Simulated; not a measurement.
# Gd2ClBrB4H4, a composed functional: a self-consistent calculation at fixed positions

Program: an electronic-structure code (development build), plane waves with its own PAW datasets. The cell is a crystal's, with a point defect. It was generated, and needn't be a real material.

## Input

Lengths are in Å, energies in eV and positions fractional. Keys for the starting density, mixing and convergence are left out.

```yaml
crystal:
  lattice:
    - [6.085509, -0.126416, -0.136592]
    - [-0.076852, 3.57983, -0.087535]
    - [-2.523337, -0.096869, 6.589029]
  atoms:
    - { symbol: Gd, position: [0.302895, 0.247844, 0.122309] }
    - { symbol: Gd, position: [0.697603, 0.737575, 0.877124] }
    - { symbol: Cl, position: [0.240043, 0.750197, 0.430456] }
    - { symbol: Br, position: [0.75501, 0.250518, 0.56386] }
    - { symbol: B, position: [0.101477, 0.749471, 0.910635] }
    - { symbol: B, position: [0.898648, 0.264965, 0.073794] }
    - { symbol: H, position: [0.121178, 0.741525, 0.779464] }
    - { symbol: H, position: [0.890357, 0.249083, 0.231564] }
    - { symbol: B, position: [0.563575, 0.748893, 0.161401] }
    - { symbol: B, position: [0.430631, 0.250608, 0.835692] }
    - { symbol: H, position: [0.696021, 0.748157, 0.307275] }
    - { symbol: H, position: [0.308276, 0.252132, 0.700559] }
kpoints:
  mp_grid: { grid: [3, 5, 3], shift: [0.5, 0.0, 0.0] }
magnetization:
  spin_polarized: false
scf:
  occupations: { method: fermi_dirac, width: 0.0519 }
  lower_state_search: "off"
hamiltonian:
  pseudopotentials: { kind: paw }
  xc:
    exchange: { pbe: { weight: 1.0, kappa: 0.966, mu: 0.1446 } }
    correlation: pbesol
basis:
  ecutwfc: 420
```

## Result

- Free energy: -22983.6805 eV per cell, -1915.3067 eV per atom (its zero depends on the PAW datasets)
- Energy extrapolated to zero smearing: -22983.4548 eV per cell
- Valence electrons: 66
- k-points at the start of the run: 23
- Spin: not polarised

Electrons near each atom are the smooth valence density's integral over a sphere (radii in Å: Gd 1.40, Cl 1.28, Br 1.40, B 1.15, H 0.66). The spheres may overlap, only waves up to 11 Å⁻¹ are summed, and the values aren't ionic charges.

| Atom | Electrons |
|---|---|
| Gd 1 | 16.32 |
| Gd 2 | 16.35 |
| Cl 3 | 6.16 |
| Br 4 | 6.07 |
| B 5 | 3.12 |
| B 6 | 2.97 |
| H 7 | 0.96 |
| H 8 | 0.79 |
| B 9 | 3.03 |
| B 10 | 3.11 |
| H 11 | 0.89 |
| H 12 | 0.97 |

Long-wave Fourier components of the smooth valence density, as its integral over the cell times exp(-iG·r), in electrons:

| h k l | d, Å | Re | Im |
|---|---|---|---|
| 0 0 1 | 6.525 | 18.4 | 0.01 |
| 1 0 0 | 5.627 | -9.01 | -0.46 |
| 1 0 -1 | 5.393 | 12.4 | 0.15 |
| 1 0 1 | 3.633 | -19.9 | 0.44 |
| 0 1 0 | 3.575 | -1.03 | 0.57 |
| 1 0 -2 | 3.447 | 16.3 | -0.41 |
| 0 0 2 | 3.263 | 3.66 | 0.94 |
| 0 1 -1 | 3.201 | 10.7 | 0.10 |
| 1 -1 0 | 3.098 | 13.6 | -1.22 |
| 0 1 1 | 3.073 | -11.7 | -1.28 |
| 2 0 -1 | 3.037 | -12.9 | 0.16 |
| 1 -1 -1 | 3.000 | 18.4 | -1.16 |
| 1 1 -1 | 2.960 | -18.6 | -0.72 |
| 1 1 0 | 2.942 | -12.9 | -0.78 |

This state isn't known to be the ground state.
